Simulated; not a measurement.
# CoBr2, PBE: a self-consistent calculation at fixed positions

Program: an electronic-structure code (development build), plane waves with its own PAW datasets. The cell is a known structure type with other elements put in, at an estimated volume. It was generated, and needn't be a real material.

## Input

Lengths are in Å, energies in eV and positions fractional. Keys for the starting density, mixing and convergence are left out.

```yaml
crystal:
  lattice:
    - [3.708865, 0.0, 0.0]
    - [-1.854433, 3.211976, 0.0]
    - [0.0, 0.0, 6.118636]
  atoms:
    - { symbol: Co, position: [0.0, 0.0, 0.0] }
    - { symbol: Br, position: [0.33333, 0.66667, 0.25] }
    - { symbol: Br, position: [0.66667, 0.33333, 0.75] }
kpoints:
  mp_grid: { grid: [6, 6, 3], shift: [0.0, 0.0, 0.0] }
magnetization:
  spin_polarized: false
scf:
  occupations: { method: fermi_dirac, width: 0.0138 }
  lower_state_search: "off"
hamiltonian:
  pseudopotentials: { kind: paw }
  xc: pbe
basis:
  ecutwfc: 420
```

## Result

- Free energy: -10692.5715 eV per cell, -3564.1905 eV per atom (its zero depends on the PAW datasets)
- Energy extrapolated to zero smearing: -10692.5691 eV per cell
- Valence electrons: 31
- k-points at the start of the run: 17
- Spin: not polarised

Electrons near each atom are the smooth valence density's integral over a sphere (radii in Å: Co 1.39, Br 1.40). The spheres may overlap, only waves up to 11 Å⁻¹ are summed, and the values aren't ionic charges.

| Atom | Electrons |
|---|---|
| Co 1 | 16.20 |
| Br 2 | 6.01 |
| Br 3 | 6.01 |

Long-wave Fourier components of the smooth valence density, as its integral over the cell times exp(-iG·r), in electrons:

| h k l | d, Å | Re | Im |
|---|---|---|---|
| 0 0 1 | 6.119 | 15.6 | 0.00 |
| 0 1 0 | 3.212 | 9.78 | 0.00 |
| 1 0 0 | 3.212 | 9.78 | 0.00 |
| 1 -1 0 | 3.212 | 9.78 | 0.00 |
| 0 0 2 | 3.059 | 6.83 | 0.00 |
| 0 1 1 | 2.844 | 16.5 | 0.00 |
| 0 1 -1 | 2.844 | 7.79 | 0.00 |
| 1 0 1 | 2.844 | 7.79 | 0.00 |
| 1 0 -1 | 2.844 | 16.5 | 0.00 |
| 1 -1 1 | 2.844 | 16.5 | 0.00 |
| 1 -1 -1 | 2.844 | 7.79 | 0.00 |
| 0 1 2 | 2.215 | 11.6 | 0.00 |
| 0 1 -2 | 2.215 | 11.6 | 0.00 |
| 1 0 2 | 2.215 | 11.6 | 0.00 |

This state isn't known to be the ground state.
